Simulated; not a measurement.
# Os3P3Ti3, r2SCAN with spin-orbit coupling: a self-consistent calculation at fixed positions

Program: an electronic-structure code (development build), plane waves with its own PAW datasets. The cell is a known structure type with other elements put in, at an estimated volume. It was generated, and needn't be a real material.

## Input

Lengths are in Å, energies in eV and positions fractional. Keys for the starting density, mixing and convergence are left out.

```yaml
crystal:
  lattice:
    - [6.569804, 0.0, 0.0]
    - [-3.284902, 5.689618, 0.0]
    - [0.0, 0.0, 3.376985]
  atoms:
    - { symbol: Os, position: [0.2536, 0.0, 0.0] }
    - { symbol: Os, position: [0.7464, 0.7464, 0.0] }
    - { symbol: Os, position: [0.0, 0.2536, 0.0] }
    - { symbol: P, position: [0.3333, 0.6667, 0.0] }
    - { symbol: P, position: [0.6667, 0.3333, 0.0] }
    - { symbol: Ti, position: [0.5937, 0.0, 0.5] }
    - { symbol: Ti, position: [0.4063, 0.4063, 0.5] }
    - { symbol: Ti, position: [0.0, 0.5937, 0.5] }
    - { symbol: P, position: [0.0, 0.0, 0.5] }
kpoints:
  mp_grid: { grid: [3, 3, 5], shift: [0.0, 0.0, 0.0] }
magnetization:
  noncollinear: true
  spin_orbit: true
scf:
  occupations: { method: fermi_dirac }
hamiltonian:
  pseudopotentials: { kind: paw_fr }
  xc: r2scan
basis:
  ecutwfc: 500
```

## Result

- Free energy: -43913.5785 eV per cell, -4879.2865 eV per atom (its zero depends on the PAW datasets)
- Energy extrapolated to zero smearing: -43913.4135 eV per cell
- Valence electrons: 99
- k-points at the start of the run: 12
- Spin: spinor wavefunctions, with every site's spin moment under 0.01 μB

Electrons near each atom are the smooth valence density's integral over a sphere (radii in Å: Os 1.40, P 1.39, Ti 1.40). The spheres may overlap, only waves up to 11 Å⁻¹ are summed, and the values aren't ionic charges.

| Atom | Electrons |
|---|---|
| Os 1 | 15.21 |
| Os 2 | 15.20 |
| Os 3 | 15.21 |
| P 4 | 5.10 |
| P 5 | 5.10 |
| Ti 6 | 11.06 |
| Ti 7 | 11.06 |
| Ti 8 | 11.06 |
| P 9 | 5.78 |

Long-wave Fourier components of the smooth valence density, as its integral over the cell times exp(-iG·r), in electrons:

| h k l | d, Å | Re | Im |
|---|---|---|---|
| 0 1 0 | 5.690 | 6.13 | 0.00 |
| 1 0 0 | 5.690 | 6.13 | 0.00 |
| 1 -1 0 | 5.690 | 6.12 | 0.00 |
| 0 0 1 | 3.377 | 8.82 | 0.00 |
| 1 1 0 | 3.285 | -14.1 | -4.50 |
| 2 -1 0 | 3.285 | -14.1 | 4.50 |
| 1 -2 0 | 3.285 | -14.1 | -4.50 |
| 0 1 1 | 2.904 | 9.82 | 0.00 |
| 0 1 -1 | 2.904 | 9.82 | 0.00 |
| 1 0 1 | 2.904 | 9.82 | 0.00 |
| 1 0 -1 | 2.904 | 9.82 | 0.00 |
| 1 -1 1 | 2.904 | 9.82 | 0.00 |
| 1 -1 -1 | 2.904 | 9.82 | 0.00 |
| 0 2 0 | 2.845 | 3.62 | 0.00 |

A later search on this cell and these settings reached a lower state, so the state above isn't the ground state.
